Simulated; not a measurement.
# HoP, PBE: a self-consistent calculation at fixed positions

Program: an electronic-structure code (development build), plane waves with its own PAW datasets. The cell is a known structure type with other elements put in, at an estimated volume. It was generated, and needn't be a real material.

## Input

Lengths are in Å, energies in eV and positions fractional. Keys for the starting density, mixing and convergence are left out.

```yaml
crystal:
  lattice:
    - [0.0, 2.818189, 2.818189]
    - [2.818189, 0.0, 2.818189]
    - [2.818189, 2.818189, 0.0]
  atoms:
    - { symbol: Ho, position: [0.0, 0.0, 0.0] }
    - { symbol: P, position: [0.5, 0.5, 0.5] }
kpoints:
  mp_grid: { grid: [6, 6, 6], shift: [0.0, 0.0, 0.0] }
magnetization:
  spin_polarized: false
scf:
  occupations: { method: methfessel_paxton, width: 0.0403 }
  lower_state_search: "off"
hamiltonian:
  pseudopotentials: { kind: paw }
  xc: pbe
basis:
  ecutwfc: 420
```

## Result

- Free energy: -12074.9447 eV per cell, -6037.4724 eV per atom (its zero depends on the PAW datasets)
- Energy extrapolated to zero smearing: -12074.9457 eV per cell
- Valence electrons: 26
- k-points at the start of the run: 16
- Spin: not polarised

Electrons near each atom are the smooth valence density's integral over a sphere (radii in Å: Ho 1.40, P 1.39). The spheres may overlap, only waves up to 11 Å⁻¹ are summed, and the values aren't ionic charges.

| Atom | Electrons |
|---|---|
| Ho 1 | 18.95 |
| P 2 | 4.57 |

Long-wave Fourier components of the smooth valence density, as its integral over the cell times exp(-iG·r), in electrons:

| h k l | d, Å | Re | Im |
|---|---|---|---|
| 0 0 1 | 3.254 | 12.1 | 0.00 |
| 0 1 0 | 3.254 | 12.1 | 0.00 |
| 1 0 0 | 3.254 | 12.1 | 0.00 |
| 1 1 1 | 3.254 | 12.1 | 0.00 |
| 0 1 1 | 2.818 | 14.5 | 0.00 |
| 1 0 1 | 2.818 | 14.5 | 0.00 |
| 1 1 0 | 2.818 | 14.5 | 0.00 |
| 0 1 -1 | 1.993 | 9.62 | 0.00 |
| 1 0 -1 | 1.993 | 9.62 | 0.00 |
| 1 1 2 | 1.993 | 9.62 | 0.00 |
| 1 2 1 | 1.993 | 9.62 | 0.00 |
| 1 -1 0 | 1.993 | 9.62 | 0.00 |
| 2 1 1 | 1.993 | 9.62 | 0.00 |
| 0 1 2 | 1.699 | 7.58 | 0.00 |

This state isn't known to be the ground state.
